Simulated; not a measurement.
# Ca, r2SCAN: a self-consistent calculation at fixed positions

Program: an electronic-structure code (development build), plane waves with its own PAW datasets. The system is an isolated atom, molecule or cluster in a periodic box.

## Input

Lengths are in Å, energies in eV and positions fractional. Keys for the starting density, mixing and convergence are left out.

```yaml
crystal:
  lattice:
    - [11.082731, 0.0, 0.0]
    - [0.0, 9.362326, 0.0]
    - [0.0, 0.0, 11.650527]
  atoms:
    - { symbol: Ca, position: [0.991361, 0.230948, 0.645376] }
kpoints:
  mp_grid: { grid: [1, 1, 1], shift: [0.0, 0.0, 0.0] }
magnetization:
  spin_polarized: false
scf:
  occupations: { method: fermi_dirac, width: 0.1436 }
  lower_state_search: "off"
hamiltonian:
  pseudopotentials: { kind: paw }
  xc: r2scan
basis:
  ecutwfc: 500
```

## Result

- Free energy: -1819.6227 eV per cell, -1819.6227 eV per atom (its zero depends on the PAW datasets)
- Energy extrapolated to zero smearing: -1819.6199 eV per cell
- Valence electrons: 10
- k-points at the start of the run: 1
- Spin: not polarised

Electrons near each atom are the smooth valence density's integral over a sphere (radii in Å: Ca 1.40). The spheres may overlap, only waves up to 11 Å⁻¹ are summed, and the values aren't ionic charges.

| Atom | Electrons |
|---|---|
| Ca 1 | 8.18 |

Long-wave Fourier components of the smooth valence density, as its integral over the cell times exp(-iG·r), in electrons:

| h k l | d, Å | Re | Im |
|---|---|---|---|
| 0 0 1 | 11.650 | -5.71 | 7.40 |
| 1 0 0 | 11.083 | 9.27 | 0.50 |
| 0 1 0 | 9.362 | 1.08 | -8.95 |
| 1 0 1 | 8.030 | -5.72 | 6.63 |
| 1 0 -1 | 8.030 | -4.96 | -7.21 |
| 0 1 1 | 7.298 | 6.08 | 5.98 |
| 0 1 -1 | 7.298 | -7.33 | 4.37 |
| 1 1 0 | 7.152 | 1.47 | -8.35 |
| 1 -1 0 | 7.152 | 0.55 | 8.46 |
| 1 1 1 | 6.095 | 5.44 | 5.96 |
| 1 1 -1 | 6.095 | -7.14 | 3.75 |
| 1 -1 1 | 6.095 | -6.69 | -4.50 |
| 1 -1 -1 | 6.095 | 6.05 | -5.34 |
| 0 0 2 | 5.825 | -2.01 | -7.69 |

This state isn't known to be the ground state.
